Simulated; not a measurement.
# Hg, PBE: a self-consistent calculation at fixed positions

Program: an electronic-structure code (development build), plane waves with its own PAW datasets. The system is an isolated atom, molecule or cluster in a periodic box.

## Input

Lengths are in Å, energies in eV and positions fractional. Keys for the starting density, mixing and convergence are left out.

```yaml
crystal:
  lattice:
    - [8.735877, 0.0, 0.0]
    - [0.0, 6.883763, 0.0]
    - [0.0, 0.0, 7.303031]
  atoms:
    - { symbol: Hg, position: [0.69362, 0.902263, 0.107026] }
kpoints:
  mp_grid: { grid: [1, 1, 1], shift: [0.0, 0.0, 0.0] }
magnetization:
  spin_polarized: false
scf:
  occupations: { method: fermi_dirac }
  lower_state_search: "off"
hamiltonian:
  pseudopotentials: { kind: paw }
  xc: pbe
basis:
  ecutwfc: 420
```

## Result

- Free energy: -13813.3177 eV per cell, -13813.3177 eV per atom (its zero depends on the PAW datasets)
- Energy extrapolated to zero smearing: -13813.3177 eV per cell
- Valence electrons: 20
- k-points at the start of the run: 1
- Spin: not polarised

Electrons near each atom are the smooth valence density's integral over a sphere (radii in Å: Hg 1.40). The spheres may overlap, only waves up to 11 Å⁻¹ are summed, and the values aren't ionic charges.

| Atom | Electrons |
|---|---|
| Hg 1 | 18.47 |

Long-wave Fourier components of the smooth valence density, as its integral over the cell times exp(-iG·r), in electrons:

| h k l | d, Å | Re | Im |
|---|---|---|---|
| 1 0 0 | 8.736 | -6.52 | 17.6 |
| 0 0 1 | 7.303 | 14.3 | -11.4 |
| 0 1 0 | 6.884 | 14.8 | 10.4 |
| 1 0 1 | 5.603 | 5.40 | 16.4 |
| 1 0 -1 | 5.603 | -14.8 | 8.94 |
| 1 1 0 | 5.407 | -14.1 | 9.68 |
| 1 -1 0 | 5.407 | 4.39 | 16.5 |
| 0 1 1 | 5.009 | 16.6 | -0.97 |
| 0 1 -1 | 5.009 | 4.67 | 16.0 |
| 2 0 0 | 4.368 | -12.0 | -10.3 |
| 1 1 1 | 4.346 | -4.60 | 15.1 |
| 1 1 -1 | 4.346 | -15.7 | -1.10 |
| 1 -1 1 | 4.346 | 12.7 | 9.40 |
| 1 -1 -1 | 4.346 | -6.33 | 14.5 |

This state isn't known to be the ground state.
